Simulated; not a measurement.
# Al, PBE: a self-consistent calculation at fixed positions

Program: an electronic-structure code (development build), plane waves with its own PAW datasets. The system is an isolated atom, molecule or cluster in a periodic box.

## Input

Lengths are in Å, energies in eV and positions fractional. Keys for the starting density, mixing and convergence are left out.

```yaml
crystal:
  lattice:
    - [10.508855, 0.0, 0.0]
    - [0.0, 10.508855, 0.0]
    - [0.0, 0.0, 10.508855]
  atoms:
    - { symbol: Al, position: [0.5, 0.5, 0.5], spin: 1.0 }
kpoints:
  mp_grid: { grid: [1, 1, 1], shift: [0.0, 0.0, 0.0] }
magnetization:
  spin_polarized: true
scf:
  occupations: { method: fermi_dirac, width: 0.0572 }
hamiltonian:
  pseudopotentials: { kind: paw }
  xc: pbe
basis:
  ecutwfc: 420
```

## Result

- Free energy: -534.0771 eV per cell, -534.0771 eV per atom (its zero depends on the PAW datasets)
- Energy extrapolated to zero smearing: -534.0553 eV per cell
- Valence electrons: 3
- k-points at the start of the run: 1 (the crystal's symmetry wasn't imposed)
- Spin: collinear
- Total spin moment of the cell: about 1.0 μB

Electrons near each atom are the smooth valence density's integral over a sphere (radii in Å: Al 1.40). The spheres may overlap, only waves up to 11 Å⁻¹ are summed, and the values aren't ionic charges. The spin moments are the program's own, from other spheres that don't overlap.

| Atom | Electrons | Spin moment, μB |
|---|---|---|
| Al 1 | 1.54 | 1.00 |

Long-wave Fourier components of the smooth valence density, as its integral over the cell times exp(-iG·r), in electrons:

| h k l | d, Å | Re | Im |
|---|---|---|---|
| 0 0 1 | 10.509 | -2.56 | 0.00 |
| 0 1 0 | 10.509 | -2.56 | 0.00 |
| 1 0 0 | 10.509 | -2.56 | 0.00 |
| 0 1 1 | 7.431 | 2.09 | 0.00 |
| 0 1 -1 | 7.431 | 2.30 | 0.00 |
| 1 0 1 | 7.431 | 2.30 | 0.00 |
| 1 0 -1 | 7.431 | 2.09 | 0.00 |
| 1 1 0 | 7.431 | 2.30 | 0.00 |
| 1 -1 0 | 7.431 | 2.09 | 0.00 |
| 1 1 1 | 6.067 | -1.98 | 0.00 |
| 1 1 -1 | 6.067 | -1.98 | 0.00 |
| 1 -1 1 | 6.067 | -1.98 | 0.00 |
| 1 -1 -1 | 6.067 | -1.62 | 0.00 |
| 0 0 2 | 5.254 | 1.63 | 0.00 |

This state isn't known to be the ground state.
